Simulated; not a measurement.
# N3KHf, BLYP: a self-consistent calculation at fixed positions

Program: an electronic-structure code (development build), plane waves with its own PAW datasets. The cell is a known structure type with other elements put in, at an estimated volume. It was generated, and needn't be a real material.

## Input

Lengths are in Å, energies in eV and positions fractional. Keys for the starting density, mixing and convergence are left out.

```yaml
crystal:
  lattice:
    - [4.150109, 0.0, 0.0]
    - [0.0, 4.150109, 0.0]
    - [0.0, 0.0, 4.150109]
  atoms:
    - { symbol: "N", position: [0.5, 0.0, 0.0] }
    - { symbol: "N", position: [0.0, 0.5, 0.0] }
    - { symbol: "N", position: [0.0, 0.0, 0.5] }
    - { symbol: K, position: [0.5, 0.5, 0.5] }
    - { symbol: Hf, position: [0.0, 0.0, 0.0] }
kpoints:
  mp_grid: { grid: [4, 4, 4], shift: [0.5, 0.5, 0.5] }
magnetization:
  spin_polarized: false
scf:
  occupations: { method: fermi_dirac }
  lower_state_search: "off"
hamiltonian:
  pseudopotentials: { kind: paw }
  xc: blyp
basis:
  ecutwfc: 420
```

## Result

- Free energy: -18443.1397 eV per cell, -3688.6279 eV per atom (its zero depends on the PAW datasets)
- Energy extrapolated to zero smearing: -18443.0143 eV per cell
- Valence electrons: 50
- k-points at the start of the run: 4
- Spin: not polarised

Electrons near each atom are the smooth valence density's integral over a sphere (radii in Å: N 1.02, K 1.40, Hf 1.40). The spheres may overlap, only waves up to 11 Å⁻¹ are summed, and the values aren't ionic charges.

| Atom | Electrons |
|---|---|
| N 1 | 4.69 |
| N 2 | 4.69 |
| N 3 | 4.69 |
| K 4 | 7.92 |
| Hf 5 | 24.78 |

Long-wave Fourier components of the smooth valence density, as its integral over the cell times exp(-iG·r), in electrons:

| h k l | d, Å | Re | Im |
|---|---|---|---|
| 0 0 1 | 4.150 | 18.3 | 0.00 |
| 0 1 0 | 4.150 | 18.3 | 0.00 |
| 1 0 0 | 4.150 | 18.3 | 0.00 |
| 0 1 1 | 2.935 | 18.8 | 0.00 |
| 0 1 -1 | 2.935 | 18.8 | 0.00 |
| 1 0 1 | 2.935 | 18.8 | 0.00 |
| 1 0 -1 | 2.935 | 18.8 | 0.00 |
| 1 1 0 | 2.935 | 18.8 | 0.00 |
| 1 -1 0 | 2.935 | 18.8 | 0.00 |
| 1 1 1 | 2.396 | 2.70 | 0.00 |
| 1 1 -1 | 2.396 | 2.70 | 0.00 |
| 1 -1 1 | 2.396 | 2.70 | 0.00 |
| 1 -1 -1 | 2.396 | 2.70 | 0.00 |
| 0 0 2 | 2.075 | 22.4 | 0.00 |

This state isn't known to be the ground state.
